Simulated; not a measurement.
# La2C2N4S2, a composed functional: a self-consistent calculation at fixed positions

Program: an electronic-structure code (development build), plane waves with its own PAW datasets. The cell is a known structure type with other elements put in, at an estimated volume. It was generated, and needn't be a real material.

## Input

Lengths are in Å, energies in eV and positions fractional. Keys for the starting density, mixing and convergence are left out.

```yaml
crystal:
  lattice:
    - [5.185519, 0.0, 0.0]
    - [0.0, 3.92095, 0.0]
    - [-1.368981, 0.0, 7.210638]
  atoms:
    - { symbol: La, position: [0.82426, 0.25, 0.26333] }
    - { symbol: La, position: [0.17574, 0.75, 0.73667] }
    - { symbol: C, position: [0.6521, 0.25, 0.6412] }
    - { symbol: C, position: [0.3479, 0.75, 0.3588] }
    - { symbol: "N", position: [0.5671, 0.75, 0.3405] }
    - { symbol: "N", position: [0.4329, 0.25, 0.6595] }
    - { symbol: S, position: [0.74424, 0.75, 0.95653] }
    - { symbol: S, position: [0.25576, 0.25, 0.04347] }
    - { symbol: "N", position: [0.1213, 0.75, 0.3814] }
    - { symbol: "N", position: [0.8787, 0.25, 0.6186] }
kpoints:
  mp_grid: { grid: [2, 3, 2], shift: [0, 0, 0] }
magnetization:
  spin_polarized: false
scf:
  occupations: { method: fermi_dirac }
hamiltonian:
  pseudopotentials: { kind: paw }
  xc:
    exchange: pbe
    correlation: pbe
    exx: { coeff: 0.239, omega: 0.296 }
basis:
  ecutwfc: 420
```

## Result

The hybrid ran on the mesh above. Its free energy and density were then corrected to a 4×5×3 mesh, by adding the change that a PBE run showed between the two meshes.

- Free energy: -16357.7993 eV per cell, -1635.7799 eV per atom (its zero depends on the PAW datasets)
- Valence electrons: 62
- k-points at the start of the run: 8
- Spin: not polarised

Electrons near each atom are the smooth valence density's integral over a sphere (radii in Å: La 1.40, C 1.06, N 1.02, S 1.32). The spheres may overlap, only waves up to 11 Å⁻¹ are summed, and the values aren't ionic charges.

| Atom | Electrons |
|---|---|
| La 1 | 8.19 |
| La 2 | 8.19 |
| C 3 | 5.51 |
| C 4 | 5.51 |
| N 5 | 5.51 |
| N 6 | 5.51 |
| S 7 | 5.16 |
| S 8 | 5.16 |
| N 9 | 5.44 |
| N 10 | 5.44 |

Long-wave Fourier components of the smooth valence density, as its integral over the cell times exp(-iG·r), in electrons:

| h k l | d, Å | Re | Im |
|---|---|---|---|
| 0 0 1 | 7.211 | -7.94 | 0.00 |
| 1 0 0 | 5.095 | 1.03 | 0.00 |
| 1 0 -1 | 4.583 | -3.96 | 0.00 |
| 1 0 1 | 3.837 | 4.70 | 0.00 |
| 0 0 2 | 3.605 | -8.25 | 0.00 |
| 0 1 1 | 3.445 | 4.01 | 0.00 |
| 0 1 -1 | 3.445 | -4.01 | 0.00 |
| 1 0 -2 | 3.242 | -2.01 | 0.00 |
| 1 1 0 | 3.107 | 7.59 | 0.00 |
| 1 -1 0 | 3.107 | -7.59 | 0.00 |
| 1 1 -1 | 2.979 | -2.40 | 0.00 |
| 1 -1 -1 | 2.979 | 2.40 | 0.00 |
| 1 1 1 | 2.742 | -15.1 | 0.00 |
| 1 -1 1 | 2.742 | 15.1 | 0.00 |

This state isn't known to be the ground state.
